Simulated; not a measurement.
# Si2Ni2Ca, PBE +U: a self-consistent calculation at fixed positions

Program: an electronic-structure code (development build), plane waves with its own PAW datasets. The cell is a known structure type with other elements put in, then strained and with its atoms displaced. It was generated, and needn't be a real material.

## Input

Lengths are in Å, energies in eV and positions fractional. Keys for the starting density, mixing and convergence are left out.

```yaml
crystal:
  lattice:
    - [0.024163, 4.021727, -0.124646]
    - [3.992115, 0.024163, 0.091475]
    - [1.89935, 2.171184, -4.775483]
  atoms:
    - { symbol: Si, position: [0.409309, 0.409704, 0.242828] }
    - { symbol: Si, position: [0.653682, 0.656004, 0.741447] }
    - { symbol: Ni, position: [0.220122, 0.81602, 0.502265], spin: 2, spin_axis: [0.48152, 0.85777, 0.17991] }
    - { symbol: Ni, position: [0.741248, 0.282358, 0.491794], spin: 2, spin_axis: [0.11903, -0.91944, 0.37477] }
    - { symbol: Ca, position: [0.994777, 0.030141, 0.021948] }
kpoints:
  mp_grid: { grid: [5, 5, 4], shift: [0.5, 0.0, 0.5] }
magnetization:
  noncollinear: true
  spin_orbit: false
scf:
  occupations: { method: fermi_dirac, width: 0.033 }
hamiltonian:
  pseudopotentials: { kind: paw }
  xc: pbe
  hubbard:
    projectors: all-electron-ortho-atomic
    sites: [{ species: Ni, l: d, u: 6.58, j: 0.68 }]
basis:
  ecutwfc: 420
```

## Result

- Free energy: -14765.4480 eV per cell, -2953.0896 eV per atom (its zero depends on the PAW datasets)
- Energy extrapolated to zero smearing: -14765.4426 eV per cell
- Valence electrons: 54
- k-points at the start of the run: 100
- Spin: spinor wavefunctions, with every site's spin moment under 0.01 μB

Electrons near each atom are the smooth valence density's integral over a sphere (radii in Å: Si 1.40, Ni 1.38, Ca 1.40). The spheres may overlap, only waves up to 11 Å⁻¹ are summed, and the values aren't ionic charges.

| Atom | Electrons |
|---|---|
| Si 1 | 3.64 |
| Si 2 | 3.76 |
| Ni 3 | 18.07 |
| Ni 4 | 18.02 |
| Ca 5 | 8.57 |

Eigenvalues of the Hubbard occupation matrices (spin and orbital together):

- Ni 3 3d: 0.89 0.89 0.91 0.91 0.92 0.92 0.92 0.92 0.94 0.94
- Ni 4 3d: 0.90 0.90 0.91 0.91 0.91 0.91 0.92 0.92 0.93 0.93

Long-wave Fourier components of the smooth valence density, as its integral over the cell times exp(-iG·r), in electrons:

| h k l | d, Å | Re | Im |
|---|---|---|---|
| 0 0 1 | 4.748 | -24.5 | -1.66 |
| 1 0 1 | 3.784 | 3.19 | -0.47 |
| 0 1 0 | 3.740 | 7.07 | -1.70 |
| 1 0 0 | 3.618 | 6.13 | 0.93 |
| 0 1 1 | 3.618 | -0.08 | -0.55 |
| 1 1 1 | 2.850 | -19.5 | 2.26 |
| 1 -1 0 | 2.810 | -16.9 | -9.81 |
| 1 0 2 | 2.565 | 5.57 | -1.28 |
| 0 1 -1 | 2.537 | 3.83 | 0.15 |
| 1 -1 1 | 2.503 | 26.8 | 11.1 |
| 1 1 2 | 2.456 | 28.3 | -5.56 |
| 1 1 0 | 2.432 | 28.5 | -5.23 |
| 0 1 2 | 2.425 | 8.70 | -3.20 |
| 1 0 -1 | 2.414 | 2.60 | 0.33 |

This state isn't known to be the ground state.
